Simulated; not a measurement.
# Gd3Pt3Cd3, PBE: a self-consistent calculation at fixed positions

Program: an electronic-structure code (development build), plane waves with its own PAW datasets. The cell is a known structure type with other elements put in, at an estimated volume. It was generated, and needn't be a real material.

## Input

Lengths are in Å, energies in eV and positions fractional. Keys for the starting density, mixing and convergence are left out.

```yaml
crystal:
  lattice:
    - [3.75915101, 6.51103514, 0.0]
    - [-3.75915101, 6.51103514, 0.0]
    - [0.0, 0.0, 3.88488585]
  atoms:
    - { symbol: Gd, position: [0.59347, 0.40653, 0.0], spin: 7.0 }
    - { symbol: Gd, position: [0.40653, 0.0, 0.0], spin: 7.0 }
    - { symbol: Gd, position: [0.0, 0.59347, 0.0], spin: 7.0 }
    - { symbol: Pt, position: [0.0, 0.0, 0.0], spin: 0.0 }
    - { symbol: Pt, position: [0.6667, 0.6666, 0.5], spin: 0.0 }
    - { symbol: Pt, position: [0.3333, 0.3334, 0.5], spin: 0.0 }
    - { symbol: Cd, position: [0.25365, 0.74635, 0.5], spin: 0.0 }
    - { symbol: Cd, position: [0.74635, 0.0, 0.5], spin: 0.0 }
    - { symbol: Cd, position: [0.0, 0.25365, 0.5], spin: 0.0 }
kpoints:
  mp_grid: { grid: [3, 3, 5], shift: [0.0, 0.0, 0.5] }
magnetization:
  spin_polarized: true
scf:
  occupations: { method: cold, width: 0.0231 }
hamiltonian:
  pseudopotentials: { kind: paw }
  xc: pbe
basis:
  ecutwfc: 420
```

## Result

- Free energy: -90336.6094 eV per cell, -10037.4010 eV per atom (its zero depends on the PAW datasets)
- Energy extrapolated to zero smearing: -90336.6091 eV per cell
- Valence electrons: 168
- k-points at the start of the run: 12
- Spin: collinear
- Total spin moment of the cell: about 21.9 μB

Electrons near each atom are the smooth valence density's integral over a sphere (radii in Å: Gd 1.40, Pt 1.40, Cd 1.40). The spheres may overlap, only waves up to 11 Å⁻¹ are summed, and the values aren't ionic charges. The spin moments are the program's own, from other spheres that don't overlap.

| Atom | Electrons | Spin moment, μB |
|---|---|---|
| Gd 1 | 15.75 | 7.02 |
| Gd 2 | 15.75 | 7.02 |
| Gd 3 | 15.75 | 7.02 |
| Pt 4 | 17.11 | 0.02 |
| Pt 5 | 17.05 | 0.01 |
| Pt 6 | 17.05 | 0.01 |
| Cd 7 | 18.94 | 0.01 |
| Cd 8 | 18.94 | 0.01 |
| Cd 9 | 18.94 | 0.01 |

Long-wave Fourier components of the smooth valence density, as its integral over the cell times exp(-iG·r), in electrons:

| h k l | d, Å | Re | Im |
|---|---|---|---|
| 0 1 0 | 6.511 | 6.94 | 0.00 |
| 1 0 0 | 6.511 | 6.96 | 0.00 |
| 1 1 0 | 6.511 | 6.96 | 0.00 |
| 0 0 1 | 3.885 | -22.2 | 0.00 |
| 1 -1 0 | 3.759 | 7.20 | 6.39 |
| 1 2 0 | 3.759 | 7.20 | 6.39 |
| 2 1 0 | 3.759 | 7.20 | -6.39 |
| 0 1 1 | 3.336 | 2.65 | 0.00 |
| 0 1 -1 | 3.336 | 2.65 | 0.00 |
| 1 0 1 | 3.336 | 2.64 | 0.00 |
| 1 0 -1 | 3.336 | 2.64 | 0.00 |
| 1 1 1 | 3.336 | 2.64 | 0.00 |
| 1 1 -1 | 3.336 | 2.64 | 0.00 |
| 0 2 0 | 3.256 | 5.56 | 0.00 |

This state isn't known to be the ground state.
